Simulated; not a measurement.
# Fe10Si6, PBE: a self-consistent calculation at fixed positions

Program: an electronic-structure code (development build), plane waves with its own PAW datasets. The cell is strained, with displaced atoms. It was generated, and needn't be a real material.

## Input

Lengths are in Å, energies in eV and positions fractional. Keys for the starting density, mixing and convergence are left out.

```yaml
crystal:
  lattice:
    - [6.6267, 0.002883, -0.084578]
    - [-3.310853, 5.848893, 0.079542]
    - [-0.059064, 0.03004, 4.876985]
  atoms:
    - { symbol: Fe, position: [0.309405, 0.648432, 0.948801] }
    - { symbol: Fe, position: [0.670975, 0.358284, 0.489448] }
    - { symbol: Fe, position: [0.669831, 0.311418, 0.027208] }
    - { symbol: Fe, position: [0.293946, 0.64791, 0.505926] }
    - { symbol: Fe, position: [0.22417, 0.9825, 0.264646] }
    - { symbol: Fe, position: [0.247201, 0.243935, 0.742311] }
    - { symbol: Fe, position: [0.013062, 0.230874, 0.215596] }
    - { symbol: Fe, position: [0.790556, 0.031236, 0.723471] }
    - { symbol: Fe, position: [0.79109, 0.765476, 0.261504] }
    - { symbol: Fe, position: [0.017295, 0.766023, 0.738801] }
    - { symbol: Si, position: [0.600201, 0.004003, 0.303354] }
    - { symbol: Si, position: [0.581827, 0.629823, 0.781582] }
    - { symbol: Si, position: [0.018665, 0.605323, 0.261574] }
    - { symbol: Si, position: [0.355195, 0.009915, 0.769028] }
    - { symbol: Si, position: [0.368163, 0.362256, 0.238604] }
    - { symbol: Si, position: [0.98511, 0.396863, 0.693922] }
kpoints:
  mp_grid: { grid: [3, 3, 4], shift: [0.0, 0.5, 0.5] }
magnetization:
  spin_polarized: false
scf:
  occupations: { method: fermi_dirac, width: 0.0239 }
  lower_state_search: "off"
hamiltonian:
  pseudopotentials: { kind: paw }
  xc: pbe
basis:
  ecutwfc: 420
```

## Result

- Free energy: -48619.0434 eV per cell, -3038.6902 eV per atom (its zero depends on the PAW datasets)
- Energy extrapolated to zero smearing: -48619.0162 eV per cell
- Valence electrons: 184
- k-points at the start of the run: 18
- Spin: not polarised

Electrons near each atom are the smooth valence density's integral over a sphere (radii in Å: Fe 1.40, Si 1.40). The spheres may overlap, only waves up to 11 Å⁻¹ are summed, and the values aren't ionic charges.

| Atom | Electrons |
|---|---|
| Fe 1 | 16.56 |
| Fe 2 | 16.40 |
| Fe 3 | 16.20 |
| Fe 4 | 16.76 |
| Fe 5 | 16.13 |
| Fe 6 | 16.15 |
| Fe 7 | 16.02 |
| Fe 8 | 15.94 |
| Fe 9 | 15.77 |
| Fe 10 | 16.11 |
| Si 11 | 3.80 |
| Si 12 | 3.94 |
| Si 13 | 4.47 |
| Si 14 | 4.40 |
| Si 15 | 4.12 |
| Si 16 | 4.50 |

Long-wave Fourier components of the smooth valence density, as its integral over the cell times exp(-iG·r), in electrons:

| h k l | d, Å | Re | Im |
|---|---|---|---|
| 0 1 0 | 5.850 | -0.76 | -3.05 |
| 1 0 0 | 5.768 | 13.0 | -6.91 |
| 1 -1 0 | 5.762 | -1.25 | -3.76 |
| 0 0 1 | 4.875 | -5.08 | 1.77 |
| 1 -1 -1 | 3.774 | 7.08 | 7.05 |
| 0 1 1 | 3.769 | -2.04 | -7.95 |
| 1 0 -1 | 3.752 | -8.43 | 1.02 |
| 0 1 -1 | 3.722 | 3.06 | -2.98 |
| 1 0 1 | 3.695 | 6.54 | -2.93 |
| 1 -1 1 | 3.672 | -9.72 | 1.56 |
| 1 1 0 | 3.362 | 31.4 | 9.22 |
| 1 -2 0 | 3.359 | 19.3 | 1.09 |
| 2 -1 0 | 3.313 | 25.8 | 4.79 |
| 0 2 0 | 2.925 | -37.7 | -4.00 |

This state isn't known to be the ground state.
